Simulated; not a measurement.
# CsCd4Ge3, a composed functional: a self-consistent calculation at fixed positions

Program: an electronic-structure code (development build), plane waves with its own PAW datasets. The cell is a known structure type with other elements put in, at an estimated volume. It was generated, and needn't be a real material.

## Input

Lengths are in Å, energies in eV and positions fractional. Keys for the starting density, mixing and convergence are left out.

```yaml
crystal:
  lattice:
    - [4.481972, 0.0, 0.0]
    - [0.0, 4.481972, 0.0]
    - [0.0, 0.0, 10.746174]
  atoms:
    - { symbol: Cs, position: [0.0, 0.0, 0.5] }
    - { symbol: Cd, position: [0.0, 0.5, 0.16323] }
    - { symbol: Cd, position: [0.5, 0.0, 0.16323] }
    - { symbol: Cd, position: [0.0, 0.5, 0.83677] }
    - { symbol: Cd, position: [0.5, 0.0, 0.83677] }
    - { symbol: Ge, position: [0.5, 0.5, 0.3015] }
    - { symbol: Ge, position: [0.5, 0.5, 0.6985] }
    - { symbol: Ge, position: [0.0, 0.0, 0.0] }
kpoints:
  mp_grid: { grid: [3, 3, 1], shift: [0, 0, 0] }
magnetization:
  spin_polarized: false
scf:
  occupations: { method: fermi_dirac, width: 0.0507 }
hamiltonian:
  pseudopotentials: { kind: paw }
  xc:
    exchange: hjs_pbesol
    correlation: pbesol
    exx: { coeff: 0.217, omega: 0.158 }
basis:
  ecutwfc: 420
```

## Result

The hybrid ran on the mesh above. Its free energy and density were then corrected to a 4×4×2 mesh, by adding the change that a PBEsol run showed between the two meshes.

- Free energy: -51218.1218 eV per cell, -6402.2652 eV per atom (its zero depends on the PAW datasets)
- Valence electrons: 131
- k-points at the start of the run: 3
- Spin: not polarised

Electrons near each atom are the smooth valence density's integral over a sphere (radii in Å: Cs 1.40, Cd 1.40, Ge 1.40). The spheres may overlap, only waves up to 11 Å⁻¹ are summed, and the values aren't ionic charges.

| Atom | Electrons |
|---|---|
| Cs 1 | 6.68 |
| Cd 2 | 18.79 |
| Cd 3 | 18.79 |
| Cd 4 | 18.79 |
| Cd 5 | 18.79 |
| Ge 6 | 12.82 |
| Ge 7 | 12.82 |
| Ge 8 | 12.84 |

Long-wave Fourier components of the smooth valence density, as its integral over the cell times exp(-iG·r), in electrons:

| h k l | d, Å | Re | Im |
|---|---|---|---|
| 0 0 1 | 10.746 | 36.8 | 0.00 |
| 0 0 2 | 5.373 | -33.4 | 0.00 |
| 0 1 0 | 4.482 | -6.47 | 0.00 |
| 1 0 0 | 4.482 | -6.47 | 0.00 |
| 0 1 1 | 4.137 | 13.6 | 0.00 |
| 0 1 -1 | 4.137 | 13.6 | 0.00 |
| 1 0 1 | 4.137 | 13.6 | 0.00 |
| 1 0 -1 | 4.137 | 13.6 | 0.00 |
| 0 0 3 | 3.582 | -35.4 | 0.00 |
| 0 1 2 | 3.442 | 30.7 | 0.00 |
| 0 1 -2 | 3.442 | 30.7 | 0.00 |
| 1 0 2 | 3.442 | 30.7 | 0.00 |
| 1 0 -2 | 3.442 | 30.7 | 0.00 |
| 1 1 0 | 3.169 | -22.5 | 0.00 |

This state isn't known to be the ground state.
